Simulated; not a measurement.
# O4C4H2Lu2, LDA with spin-orbit coupling: a self-consistent calculation at fixed positions

Program: an electronic-structure code (development build), plane waves with its own PAW datasets. The cell is a known structure type with other elements put in, at an estimated volume. It was generated, and needn't be a real material.

## Input

Lengths are in Å, energies in eV and positions fractional. Keys for the starting density, mixing and convergence are left out.

```yaml
crystal:
  lattice:
    - [3.671307, 0.0, 0.0]
    - [1.063879, 5.314555, 0.0]
    - [0.484597, 1.819832, 7.998176]
  atoms:
    - { symbol: O, position: [0.89721, 0.81525, 0.71909] }
    - { symbol: O, position: [0.10279, 0.18475, 0.28091] }
    - { symbol: O, position: [0.59625, 0.27147, 0.64509] }
    - { symbol: O, position: [0.40375, 0.72853, 0.35491] }
    - { symbol: C, position: [0.7996, 0.06094, 0.75257] }
    - { symbol: C, position: [0.2004, 0.93906, 0.24743] }
    - { symbol: C, position: [0.9194, 0.10644, 0.93227] }
    - { symbol: C, position: [0.0806, 0.89356, 0.06773] }
    - { symbol: H, position: [0.860289, 0.321404, 0.94742] }
    - { symbol: H, position: [0.139711, 0.678596, 0.05258] }
    - { symbol: Lu, position: [0.4499, 0.6788, 0.6228] }
    - { symbol: Lu, position: [0.5501, 0.3212, 0.3772] }
kpoints:
  mp_grid: { grid: [5, 4, 3], shift: [0.5, 0.5, 0.5] }
magnetization:
  noncollinear: true
  spin_orbit: true
scf:
  occupations: { method: fermi_dirac, width: 0.0706 }
hamiltonian:
  pseudopotentials: { kind: paw_fr }
  xc: lda
basis:
  ecutwfc: 420
```

## Result

- Free energy: -32241.1092 eV per cell, -2686.7591 eV per atom (its zero depends on the PAW datasets)
- Energy extrapolated to zero smearing: -32241.0702 eV per cell
- Valence electrons: 92
- k-points at the start of the run: 30
- Spin: spinor wavefunctions, with every site's spin moment under 0.01 μB

Electrons near each atom are the smooth valence density's integral over a sphere (radii in Å: O 0.95, C 1.06, H 0.66, Lu 1.40). The spheres may overlap, only waves up to 11 Å⁻¹ are summed, and the values aren't ionic charges.

| Atom | Electrons |
|---|---|
| O 1 | 5.85 |
| O 2 | 5.85 |
| O 3 | 5.86 |
| O 4 | 5.86 |
| C 5 | 4.58 |
| C 6 | 4.58 |
| C 7 | 4.10 |
| C 8 | 4.10 |
| H 9 | 0.75 |
| H 10 | 0.75 |
| Lu 11 | 23.17 |
| Lu 12 | 23.17 |

Long-wave Fourier components of the smooth valence density, as its integral over the cell times exp(-iG·r), in electrons:

| h k l | d, Å | Re | Im |
|---|---|---|---|
| 0 0 1 | 7.998 | -34.1 | 0.00 |
| 0 1 0 | 5.182 | -5.16 | 0.00 |
| 0 1 1 | 4.870 | -5.73 | 0.00 |
| 0 0 2 | 3.999 | -11.1 | 0.00 |
| 0 1 -1 | 3.966 | 37.9 | 0.00 |
| 1 0 0 | 3.599 | -28.8 | 0.00 |
| 0 1 2 | 3.572 | 25.4 | 0.00 |
| 1 0 1 | 3.301 | 25.1 | 0.00 |
| 1 0 -1 | 3.264 | 40.1 | 0.00 |
| 1 1 0 | 3.257 | 37.1 | 0.00 |
| 1 1 1 | 3.192 | -14.9 | 0.00 |
| 0 1 -2 | 2.873 | -33.0 | 0.00 |
| 1 1 -1 | 2.868 | -16.7 | 0.00 |
| 1 1 2 | 2.739 | -11.9 | 0.00 |

This state isn't known to be the ground state.
